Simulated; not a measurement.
# Ag2Ir4Se8S, r2SCAN: a self-consistent calculation at fixed positions

Program: an electronic-structure code (development build), plane waves with its own PAW datasets. The cell is a crystal's, with a point defect. It was generated, and needn't be a real material.

## Input

Lengths are in Å, energies in eV and positions fractional. Keys for the starting density, mixing and convergence are left out.

```yaml
crystal:
  lattice:
    - [0.07304, 7.889474, -0.119294]
    - [7.322777, 0.07304, -0.183072]
    - [3.831598, 4.068372, -5.848801]
  atoms:
    - { symbol: Ag, position: [0.988113, 0.977931, 0.013984] }
    - { symbol: Ag, position: [0.766554, 0.232938, 0.521556] }
    - { symbol: Ir, position: [0.843917, 0.626473, 0.765175], spin: 1.0 }
    - { symbol: Ir, position: [0.369589, 0.626591, 0.281155], spin: 1.0 }
    - { symbol: Ir, position: [0.365948, 0.606676, 0.790732], spin: 1.0 }
    - { symbol: Ir, position: [0.399565, 0.128375, 0.247809], spin: 1.0 }
    - { symbol: Se, position: [0.657225, 0.406804, 0.175292] }
    - { symbol: Se, position: [0.148632, 0.383478, 0.715833] }
    - { symbol: Se, position: [0.173614, 0.404996, 0.183327] }
    - { symbol: Se, position: [0.151914, 0.890653, 0.732002] }
    - { symbol: Se, position: [0.109461, 0.842525, 0.266012] }
    - { symbol: Se, position: [0.622473, 0.398082, 0.807705] }
    - { symbol: Se, position: [0.584943, 0.849463, 0.28109] }
    - { symbol: Se, position: [0.618444, 0.872589, 0.783043] }
    - { symbol: S, position: [0.000936, 0.241725, 0.126745] }
kpoints:
  mp_grid: { grid: [3, 3, 3], shift: [0.0, 0.5, 0.0] }
magnetization:
  spin_polarized: true
scf:
  occupations: { method: fermi_dirac }
hamiltonian:
  pseudopotentials: { kind: paw }
  xc: r2scan
basis:
  ecutwfc: 500
```

## Result

- Free energy: -107729.5553 eV per cell, -7181.9704 eV per atom (its zero depends on the PAW datasets)
- Energy extrapolated to zero smearing: -107729.4322 eV per cell
- Valence electrons: 240
- k-points at the start of the run: 14
- Spin: collinear, with every site's spin moment under 0.01 μB

Electrons near each atom are the smooth valence density's integral over a sphere (radii in Å: Ag 1.40, Ir 1.40, Se 1.40, S 1.32). The spheres may overlap, only waves up to 11 Å⁻¹ are summed, and the values aren't ionic charges.

| Atom | Electrons |
|---|---|
| Ag 1 | 18.36 |
| Ag 2 | 18.22 |
| Ir 3 | 16.08 |
| Ir 4 | 15.89 |
| Ir 5 | 15.94 |
| Ir 6 | 15.83 |
| Se 7 | 15.12 |
| Se 8 | 15.09 |
| Se 9 | 15.47 |
| Se 10 | 15.05 |
| Se 11 | 15.00 |
| Se 12 | 15.41 |
| Se 13 | 15.18 |
| Se 14 | 15.23 |
| S 15 | 5.45 |

Long-wave Fourier components of the smooth valence density, as its integral over the cell times exp(-iG·r), in electrons:

| h k l | d, Å | Re | Im |
|---|---|---|---|
| 1 0 1 | 6.574 | -11.6 | 8.59 |
| 1 0 0 | 6.394 | -6.73 | -6.39 |
| 0 1 1 | 6.293 | -13.9 | -11.5 |
| 0 1 0 | 6.024 | -11.6 | 9.18 |
| 0 0 1 | 5.691 | 17.1 | -1.31 |
| 1 1 1 | 5.412 | 7.84 | -0.81 |
| 1 -1 0 | 5.315 | 2.85 | 7.26 |
| 1 1 2 | 4.036 | 31.1 | 8.64 |
| 2 0 1 | 3.943 | 31.0 | -26.7 |
| 1 -1 -1 | 3.913 | 29.2 | -11.9 |
| 1 -1 1 | 3.856 | 32.3 | -2.07 |
| 1 1 0 | 3.817 | 29.9 | -1.46 |
| 0 2 1 | 3.658 | 27.7 | 23.0 |
| 1 0 2 | 3.459 | 27.0 | 8.63 |

This state isn't known to be the ground state.
